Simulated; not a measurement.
# LaF2, HSE06: a self-consistent calculation at fixed positions

Program: an electronic-structure code (development build), plane waves with its own PAW datasets. The cell is a known structure type with other elements put in, then strained and with its atoms displaced. It was generated, and needn't be a real material.

## Input

Lengths are in Å, energies in eV and positions fractional. Keys for the starting density, mixing and convergence are left out.

```yaml
crystal:
  lattice:
    - [0.007123, 2.799384, 2.821669]
    - [2.837902, 0.024637, 2.804156]
    - [2.860169, 2.804137, 0.00237]
  atoms:
    - { symbol: La, position: [0.988674, 0.001468, 0.995039] }
    - { symbol: F, position: [0.258765, 0.265591, 0.202352] }
    - { symbol: F, position: [0.691534, 0.76372, 0.738244] }
kpoints:
  mp_grid: { grid: [3, 3, 3], shift: [0, 0, 0] }
magnetization:
  spin_polarized: false
scf:
  occupations: { method: fermi_dirac, width: 0.0237 }
hamiltonian:
  pseudopotentials: { kind: paw }
  xc: hse06
basis:
  ecutwfc: 420
```

## Result

The hybrid ran on the mesh above. Its free energy and density were then corrected to a 6×6×6 mesh, by adding the change that a PBE run showed between the two meshes.

- Free energy: -7875.2843 eV per cell, -2625.0948 eV per atom (its zero depends on the PAW datasets)
- Valence electrons: 25
- k-points at the start of the run: 14
- Spin: not polarised

Electrons near each atom are the smooth valence density's integral over a sphere (radii in Å: La 1.40, F 0.96). The spheres may overlap, only waves up to 11 Å⁻¹ are summed, and the values aren't ionic charges.

| Atom | Electrons |
|---|---|
| La 1 | 8.28 |
| F 2 | 6.82 |
| F 3 | 6.82 |

Long-wave Fourier components of the smooth valence density, as its integral over the cell times exp(-iG·r), in electrons:

| h k l | d, Å | Re | Im |
|---|---|---|---|
| 1 1 1 | 3.264 | 5.68 | 0.70 |
| 0 0 1 | 3.260 | 5.80 | 0.36 |
| 1 0 0 | 3.253 | 2.14 | -0.06 |
| 0 1 0 | 3.226 | 4.40 | -0.03 |
| 0 1 1 | 2.845 | -6.83 | -0.92 |
| 1 1 0 | 2.812 | -6.71 | -0.43 |
| 1 0 1 | 2.789 | -6.32 | -3.15 |
| 1 0 -1 | 2.005 | 9.11 | -0.18 |
| 1 1 2 | 2.002 | 8.77 | 3.63 |
| 1 2 1 | 1.994 | 9.31 | 1.39 |
| 2 1 1 | 1.987 | 8.35 | 3.26 |
| 1 -1 0 | 1.982 | 8.97 | 2.05 |
| 0 1 -1 | 1.973 | 8.92 | -2.24 |
| 0 1 2 | 1.717 | -0.77 | -0.37 |

This state isn't known to be the ground state.
